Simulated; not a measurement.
# Mn2Bi2, LDA with spin-orbit coupling: a self-consistent calculation at fixed positions

Program: an electronic-structure code (development build), plane waves with its own PAW datasets. The cell matches entry 9008899 of the Crystallography Open Database, at 0.983 times its volume per atom.

## Input

Lengths are in Å, energies in eV and positions fractional. Keys for the starting density, mixing and convergence are left out.

```yaml
crystal:
  lattice:
    - [4.276016, 0.0, 0.0]
    - [-2.138008, 3.703139, 0.0]
    - [0.0, 0.0, 6.085864]
  atoms:
    - { symbol: Mn, position: [0.0, 0.0, 0.0] }
    - { symbol: Mn, position: [0.0, 0.0, 0.5] }
    - { symbol: Bi, position: [0.33333, 0.66667, 0.25] }
    - { symbol: Bi, position: [0.66666, 0.33333, 0.75] }
kpoints:
  mp_grid: { grid: [5, 5, 3], shift: [0.0, 0.0, 0.0] }
magnetization:
  noncollinear: true
  spin_orbit: true
scf:
  occupations: { method: fermi_dirac }
hamiltonian:
  pseudopotentials: { kind: paw_fr }
  xc: lda
basis:
  ecutwfc: 420
```

## Result

- Free energy: -31930.0801 eV per cell, -7982.5200 eV per atom (its zero depends on the PAW datasets)
- Energy extrapolated to zero smearing: -31929.8706 eV per cell
- Valence electrons: 60
- k-points at the start of the run: 10
- Spin: spinor wavefunctions, with every site's spin moment under 0.01 μB

Electrons near each atom are the smooth valence density's integral over a sphere (radii in Å: Mn 1.40, Bi 1.40). The spheres may overlap, only waves up to 11 Å⁻¹ are summed, and the values aren't ionic charges.

| Atom | Electrons |
|---|---|
| Mn 1 | 14.17 |
| Mn 2 | 14.17 |
| Bi 3 | 12.90 |
| Bi 4 | 12.90 |

Long-wave Fourier components of the smooth valence density, as its integral over the cell times exp(-iG·r), in electrons:

| h k l | d, Å | Re | Im |
|---|---|---|---|
| 0 1 0 | 3.703 | 13.6 | 0.00 |
| 1 0 0 | 3.703 | 13.6 | 0.00 |
| 1 -1 0 | 3.703 | 13.6 | 0.00 |
| 0 1 1 | 3.163 | 14.4 | 0.00 |
| 0 1 -1 | 3.163 | -14.4 | 0.00 |
| 1 0 1 | 3.163 | -14.4 | 0.00 |
| 1 0 -1 | 3.163 | 14.4 | 0.00 |
| 1 -1 1 | 3.163 | 14.4 | 0.00 |
| 1 -1 -1 | 3.163 | -14.4 | 0.00 |
| 0 0 2 | 3.043 | 4.85 | 0.00 |
| 0 1 2 | 2.351 | 23.1 | 0.00 |
| 0 1 -2 | 2.351 | 23.1 | 0.00 |
| 1 0 2 | 2.351 | 23.1 | 0.00 |
| 1 0 -2 | 2.351 | 23.1 | 0.00 |

A later search on this cell and these settings reached a lower state, so the state above isn't the ground state.
